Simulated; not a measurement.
# Nb2P2, r2SCAN: a self-consistent calculation at fixed positions

Program: an electronic-structure code (development build), plane waves with its own PAW datasets. The cell is a known structure type with other elements put in, at an estimated volume. It was generated, and needn't be a real material.

## Input

Lengths are in Å, energies in eV and positions fractional. Keys for the starting density, mixing and convergence are left out.

```yaml
crystal:
  lattice:
    - [2.90603637, 2.90603637, 0.0]
    - [-2.90603637, 2.90603637, 0.0]
    - [0.0, 0.0, 5.81207273]
  atoms:
    - { symbol: Nb, position: [0.0, 0.0, 0.0], spin: 2.0 }
    - { symbol: Nb, position: [0.5, 0.5, 0.5], spin: -2.0 }
    - { symbol: P, position: [0.5, 0.0, 0.25] }
    - { symbol: P, position: [0.0, 0.5, 0.75] }
kpoints:
  mp_grid: { grid: [5, 5, 3], shift: [0.0, 0.0, 0.5] }
magnetization:
  spin_polarized: true
scf:
  occupations: { method: fermi_dirac, width: 0.0112 }
hamiltonian:
  pseudopotentials: { kind: paw }
  xc: r2scan
basis:
  ecutwfc: 500
```

## Result

- Free energy: -10645.9196 eV per cell, -2661.4799 eV per atom (its zero depends on the PAW datasets)
- Energy extrapolated to zero smearing: -10645.9192 eV per cell
- Valence electrons: 36
- k-points at the start of the run: 12
- Spin: collinear
- Total spin moment of the cell: about -2.4 μB

Electrons near each atom are the smooth valence density's integral over a sphere (radii in Å: Nb 1.40, P 1.39). The spheres may overlap, only waves up to 11 Å⁻¹ are summed, and the values aren't ionic charges. The spin moments are the program's own, from other spheres that don't overlap.

| Atom | Electrons | Spin moment, μB |
|---|---|---|
| Nb 1 | 11.20 | -0.79 |
| Nb 2 | 11.22 | -0.87 |
| P 3 | 4.79 | 0.05 |
| P 4 | 4.79 | 0.05 |

Long-wave Fourier components of the smooth valence density, as its integral over the cell times exp(-iG·r), in electrons:

| h k l | d, Å | Re | Im |
|---|---|---|---|
| 0 1 1 | 3.356 | 15.0 | -4.54 |
| 0 1 -1 | 3.356 | 15.0 | 4.54 |
| 1 0 1 | 3.356 | 15.0 | 4.54 |
| 1 0 -1 | 3.356 | 15.0 | -4.54 |
| 1 1 0 | 2.906 | 9.65 | 0.00 |
| 1 -1 0 | 2.906 | 9.65 | 0.00 |
| 0 0 2 | 2.906 | 9.64 | 0.00 |
| 0 2 0 | 2.055 | 8.70 | 0.00 |
| 2 0 0 | 2.055 | 8.70 | 0.00 |
| 1 1 2 | 2.055 | 8.67 | 0.00 |
| 1 1 -2 | 2.055 | 8.67 | 0.00 |
| 1 -1 2 | 2.055 | 8.67 | 0.00 |
| 1 -1 -2 | 2.055 | 8.67 | 0.00 |
| 0 2 1 | 1.937 | 0.03 | 0.00 |

This state isn't known to be the ground state.
